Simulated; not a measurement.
# NaWO7Bi2IEr, PBE: a self-consistent calculation at fixed positions

Program: an electronic-structure code (development build), plane waves with its own PAW datasets. The cell is a stack of two films. It was generated, and needn't be a real material.

## Input

Lengths are in Å, energies in eV and positions fractional. Keys for the starting density, mixing and convergence are left out.

```yaml
crystal:
  lattice:
    - [3.848003, -0.0214, -0.048956]
    - [0.0214, -3.870278, -0.002029]
    - [-0.174458, 0.007229, 13.707211]
  atoms:
    - { symbol: Na, position: [0.633195, 0.472305, 0.206547] }
    - { symbol: W, position: [0.118757, 0.00109, 0.065326] }
    - { symbol: O, position: [0.164253, 0.479628, 0.063383] }
    - { symbol: O, position: [0.635126, 0.000218, 0.070781] }
    - { symbol: O, position: [0.163424, 0.964367, 0.211308] }
    - { symbol: O, position: [0.788249, 0.689457, 0.657247] }
    - { symbol: O, position: [0.287688, 0.170618, 0.660898] }
    - { symbol: O, position: [0.781088, 0.669861, 0.468802] }
    - { symbol: O, position: [0.284204, 0.174796, 0.465785] }
    - { symbol: Bi, position: [0.772149, 0.184354, 0.741316] }
    - { symbol: Bi, position: [0.770107, 0.169079, 0.38644] }
    - { symbol: I, position: [0.267849, 0.68387, 0.911464] }
    - { symbol: Er, position: [0.254943, 0.675884, 0.56087] }
kpoints:
  mp_grid: { grid: [5, 5, 2], shift: [0.5, 0.5, 0.0] }
magnetization:
  spin_polarized: false
scf:
  occupations: { method: fermi_dirac }
  lower_state_search: "off"
hamiltonian:
  pseudopotentials: { kind: paw }
  xc: pbe
basis:
  ecutwfc: 420
```

## Result

- Free energy: -60237.4071 eV per cell, -4633.6467 eV per atom (its zero depends on the PAW datasets)
- Energy extrapolated to zero smearing: -60237.0719 eV per cell
- Valence electrons: 134
- k-points at the start of the run: 26
- Spin: not polarised

Electrons near each atom are the smooth valence density's integral over a sphere (radii in Å: Na 1.40, W 1.40, O 0.95, Bi 1.40, I 1.40, Er 1.40). The spheres may overlap, only waves up to 11 Å⁻¹ are summed, and the values aren't ionic charges.

| Atom | Electrons |
|---|---|
| Na 1 | 8.29 |
| W 2 | 13.30 |
| O 3 | 5.85 |
| O 4 | 5.81 |
| O 5 | 5.57 |
| O 6 | 5.69 |
| O 7 | 5.70 |
| O 8 | 5.70 |
| O 9 | 5.70 |
| Bi 10 | 12.77 |
| Bi 11 | 12.81 |
| I 12 | 15.31 |
| Er 13 | 20.16 |

Long-wave Fourier components of the smooth valence density, as its integral over the cell times exp(-iG·r), in electrons:

| h k l | d, Å | Re | Im |
|---|---|---|---|
| 0 0 1 | 13.704 | -8.62 | 4.82 |
| 0 0 2 | 6.852 | 19.4 | -19.0 |
| 0 0 3 | 4.568 | -1.82 | -5.43 |
| 0 1 0 | 3.870 | 3.69 | 7.96 |
| 1 0 0 | 3.847 | 4.28 | -15.1 |
| 1 0 -1 | 3.728 | -4.58 | -7.73 |
| 0 1 -1 | 3.725 | 15.0 | 7.20 |
| 0 1 1 | 3.724 | -2.39 | -4.33 |
| 1 0 1 | 3.679 | 10.7 | -8.32 |
| 0 0 4 | 3.426 | -1.58 | 4.68 |
| 1 0 -2 | 3.391 | 15.3 | -26.2 |
| 0 1 -2 | 3.371 | -10.8 | 21.7 |
| 0 1 2 | 3.369 | 3.60 | 20.7 |
| 1 0 2 | 3.318 | -8.22 | -30.3 |

This state isn't known to be the ground state.
